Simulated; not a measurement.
# I6Cu2Pb2, PBE: a self-consistent calculation at fixed positions

Program: an electronic-structure code (development build), plane waves with its own PAW datasets. The cell is a known structure type with other elements put in, then strained and with its atoms displaced. It was generated, and needn't be a real material.

## Input

Lengths are in Å, energies in eV and positions fractional. Keys for the starting density, mixing and convergence are left out.

```yaml
crystal:
  lattice:
    - [4.368331, 0.016497, -0.063782]
    - [2.157619, -7.216502, 0.11068]
    - [0.163518, 0.227138, -11.059709]
  atoms:
    - { symbol: I, position: [0.918813, 0.16791, 0.767842] }
    - { symbol: I, position: [0.067581, 0.842467, 0.243448] }
    - { symbol: Cu, position: [0.24374, 0.499478, 0.750905] }
    - { symbol: Cu, position: [0.746628, 0.485447, 0.247126] }
    - { symbol: I, position: [0.659311, 0.694504, 0.945846] }
    - { symbol: I, position: [0.357166, 0.286523, 0.445671] }
    - { symbol: I, position: [0.377251, 0.278706, 0.063732] }
    - { symbol: I, position: [0.640623, 0.714321, 0.545816] }
    - { symbol: Pb, position: [0.001416, 0.980993, 0.995344] }
    - { symbol: Pb, position: [0.967124, 0.018012, 0.494091] }
kpoints:
  mp_grid: { grid: [4, 3, 2], shift: [0.0, 0.0, 0.5] }
magnetization:
  spin_polarized: false
scf:
  occupations: { method: fermi_dirac }
  lower_state_search: "off"
hamiltonian:
  pseudopotentials: { kind: paw }
  xc: pbe
basis:
  ecutwfc: 420
```

## Result

- Free energy: -82140.7617 eV per cell, -8214.0762 eV per atom (its zero depends on the PAW datasets)
- Energy extrapolated to zero smearing: -82140.7595 eV per cell
- Valence electrons: 168
- k-points at the start of the run: 12
- Spin: not polarised

Electrons near each atom are the smooth valence density's integral over a sphere (radii in Å: I 1.40, Cu 1.40, Pb 1.40). The spheres may overlap, only waves up to 11 Å⁻¹ are summed, and the values aren't ionic charges.

| Atom | Electrons |
|---|---|
| I 1 | 15.11 |
| I 2 | 15.10 |
| Cu 3 | 17.82 |
| Cu 4 | 17.82 |
| I 5 | 15.08 |
| I 6 | 15.10 |
| I 7 | 15.09 |
| I 8 | 15.07 |
| Pb 9 | 11.98 |
| Pb 10 | 11.95 |

Long-wave Fourier components of the smooth valence density, as its integral over the cell times exp(-iG·r), in electrons:

| h k l | d, Å | Re | Im |
|---|---|---|---|
| 0 0 1 | 11.050 | 2.30 | -1.93 |
| 0 1 0 | 7.220 | -10.5 | -2.78 |
| 0 1 -1 | 6.158 | -4.44 | 2.62 |
| 0 1 1 | 5.936 | 4.06 | -0.38 |
| 0 0 2 | 5.525 | 3.67 | 2.98 |
| 0 1 -2 | 4.475 | 28.2 | 2.13 |
| 0 1 2 | 4.305 | 30.7 | 4.34 |
| 1 0 0 | 4.188 | 10.1 | 4.61 |
| 1 1 0 | 4.172 | 11.5 | 2.66 |
| 1 0 1 | 3.968 | 10.5 | 2.45 |
| 1 1 1 | 3.925 | -3.09 | -1.96 |
| 1 1 -1 | 3.882 | 8.50 | 1.85 |
| 1 0 -1 | 3.865 | -6.25 | -1.48 |
| 0 0 3 | 3.683 | -9.87 | -1.68 |

This state isn't known to be the ground state.
